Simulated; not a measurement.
# CuPO4, r2SCAN with spin-orbit coupling: a self-consistent calculation at fixed positions

Program: an electronic-structure code (development build), plane waves with its own PAW datasets. The cell is a known structure type with other elements put in, at an estimated volume. It was generated, and needn't be a real material.

## Input

Lengths are in Å, energies in eV and positions fractional. Keys for the starting density, mixing and convergence are left out.

```yaml
crystal:
  lattice:
    - [-2.405738, 2.405738, 3.273787]
    - [2.405738, -2.405738, 3.273787]
    - [2.405738, 2.405738, -3.273787]
  atoms:
    - { symbol: Cu, position: [0.0, 0.0, 0.0], spin: 1, spin_axis: [-0.31358, 0.01724, 0.94941] }
    - { symbol: P, position: [0.25, 0.75, 0.5] }
    - { symbol: O, position: [0.368, 0.3899, 0.4979] }
    - { symbol: O, position: [0.6101, 0.108, 0.9781] }
    - { symbol: O, position: [0.892, 0.8701, 0.5021] }
    - { symbol: O, position: [0.1299, 0.632, 0.0219] }
kpoints:
  mp_grid: { grid: [5, 5, 5], shift: [0.5, 0.5, 0.5] }
magnetization:
  noncollinear: true
  spin_orbit: true
scf:
  occupations: { method: gaussian, width: 0.0968 }
hamiltonian:
  pseudopotentials: { kind: paw_fr }
  xc: r2scan
basis:
  ecutwfc: 500
```

## Result

- Free energy: -9656.6250 eV per cell, -1609.4375 eV per atom (its zero depends on the PAW datasets)
- Energy extrapolated to zero smearing: -9656.6230 eV per cell
- Valence electrons: 48
- k-points at the start of the run: 125
- Spin: spinor wavefunctions
- Total spin moment of the cell: about (-0.6, 0.0, 1.9) μB

Electrons near each atom are the smooth valence density's integral over a sphere (radii in Å: Cu 1.40, P 1.39, O 0.95). The spheres may overlap, only waves up to 11 Å⁻¹ are summed, and the values aren't ionic charges. The spin moments are the program's own, under a smooth weight round each atom that overlaps its neighbours', so an atom can show some of a neighbour's spin and they needn't add up to the total.

| Atom | Electrons | Spin moment (x, y, z), μB |
|---|---|---|
| Cu 1 | 19.24 | -0.30, 0.02, 0.90 |
| P 2 | 5.65 | -0.01, 0.00, 0.04 |
| O 3 | 5.57 | -0.11, 0.01, 0.33 |
| O 4 | 5.59 | -0.08, 0.00, 0.24 |
| O 5 | 5.57 | -0.11, 0.01, 0.33 |
| O 6 | 5.59 | -0.08, 0.01, 0.24 |

Long-wave Fourier components of the smooth valence density, as its integral over the cell times exp(-iG·r), in electrons:

| h k l | d, Å | Re | Im |
|---|---|---|---|
| 0 1 0 | 3.877 | 15.8 | 3.25 |
| 0 1 -1 | 3.877 | 15.7 | -3.27 |
| 1 0 0 | 3.877 | 15.7 | -3.27 |
| 1 0 -1 | 3.877 | 15.8 | 3.25 |
| 0 0 1 | 3.402 | 13.2 | 0.00 |
| 1 -1 0 | 3.402 | 13.1 | 0.00 |
| 1 1 -1 | 3.274 | 11.9 | 0.05 |
| 1 -1 1 | 2.406 | -1.02 | 0.00 |
| 1 -1 -1 | 2.406 | -1.04 | 0.00 |
| 0 2 -1 | 2.359 | 13.5 | -14.4 |
| 1 1 0 | 2.359 | 13.5 | 14.4 |
| 1 1 -2 | 2.359 | 13.5 | 14.4 |
| 2 0 -1 | 2.359 | 13.5 | -14.4 |
| 0 1 1 | 2.044 | 12.8 | 0.46 |

This state isn't known to be the ground state.
